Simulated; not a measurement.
# Hf7Pt7, revPBE: a self-consistent calculation at fixed positions

Program: an electronic-structure code (development build), plane waves with its own PAW datasets. The cell is a slab in vacuum. It was generated, and needn't be a real material.

## Input

Lengths are in Å, energies in eV and positions fractional. Keys for the starting density, mixing and convergence are left out.

```yaml
crystal:
  lattice:
    - [3.114724, 0.0, 0.0]
    - [0.11478, 3.077889, 0.0]
    - [0.0, 0.0, 37.99278821]
  atoms:
    - { symbol: Hf, position: [0.995173, 0.02301, 0.26548812] }
    - { symbol: Hf, position: [0.924694, 0.050828, 0.3501983] }
    - { symbol: Hf, position: [0.905524, 0.056027, 0.43387919] }
    - { symbol: Hf, position: [0.858856, 0.053724, 0.52111257] }
    - { symbol: Hf, position: [0.836157, 0.062943, 0.60559277] }
    - { symbol: Hf, position: [0.777898, 0.079173, 0.69080124] }
    - { symbol: Hf, position: [0.764714, 0.097466, 0.77627333] }
    - { symbol: Pt, position: [0.475417, 0.468455, 0.22372667] }
    - { symbol: Pt, position: [0.45522, 0.51915, 0.30716823] }
    - { symbol: Pt, position: [0.409936, 0.53393, 0.39216074] }
    - { symbol: Pt, position: [0.380703, 0.555909, 0.47854714] }
    - { symbol: Pt, position: [0.318616, 0.571957, 0.56530748] }
    - { symbol: Pt, position: [0.305814, 0.59662, 0.64831153] }
    - { symbol: Pt, position: [0.29512, 0.612772, 0.73414354] }
kpoints:
  mp_grid: { grid: [6, 6, 1], shift: [0.5, 0.0, 0.0] }
magnetization:
  spin_polarized: false
scf:
  occupations: { method: fermi_dirac, width: 0.0742 }
  lower_state_search: "off"
hamiltonian:
  pseudopotentials: { kind: paw }
  xc: revpbe
efield:
  axis: 3
  dipole_correction: true
basis:
  ecutwfc: 420
```

## Result

- Free energy: -197846.4981 eV per cell, -14131.8927 eV per atom (its zero depends on the PAW datasets)
- Energy extrapolated to zero smearing: -197846.3997 eV per cell
- Valence electrons: 308
- k-points at the start of the run: 18
- Spin: not polarised

Electrons near each atom are the smooth valence density's integral over a sphere (radii in Å: Hf 1.40, Pt 1.40). The spheres may overlap, only waves up to 11 Å⁻¹ are summed, and the values aren't ionic charges.

| Atom | Electrons |
|---|---|
| Hf 1 | 24.41 |
| Hf 2 | 24.46 |
| Hf 3 | 24.40 |
| Hf 4 | 24.38 |
| Hf 5 | 24.50 |
| Hf 6 | 24.41 |
| Hf 7 | 24.12 |
| Pt 8 | 17.05 |
| Pt 9 | 17.49 |
| Pt 10 | 17.50 |
| Pt 11 | 17.41 |
| Pt 12 | 17.49 |
| Pt 13 | 17.47 |
| Pt 14 | 17.44 |

Long-wave Fourier components of the smooth valence density, as its integral over the cell times exp(-iG·r), in electrons:

| h k l | d, Å | Re | Im |
|---|---|---|---|
| 0 0 1 | 37.993 | -157 | 3.16 |
| 0 0 2 | 18.996 | -47.6 | 2.14 |
| 0 0 3 | 12.664 | 35.5 | -1.30 |
| 0 0 4 | 9.498 | 36.8 | -5.32 |
| 0 0 5 | 7.599 | -0.37 | 0.70 |
| 0 0 6 | 6.332 | -28.9 | 4.83 |
| 0 0 7 | 5.428 | -11.1 | 3.99 |
| 0 0 8 | 4.749 | 15.3 | -5.90 |
| 0 0 9 | 4.221 | 15.4 | -8.74 |
| 0 0 10 | 3.799 | -0.48 | 2.98 |
| 0 0 11 | 3.454 | -20.4 | 32.3 |
| 0 0 12 | 3.166 | -0.40 | -44.9 |
| 1 0 0 | 3.113 | 22.4 | 32.8 |
| 1 0 1 | 3.102 | -39.4 | -18.3 |

This state isn't known to be the ground state.
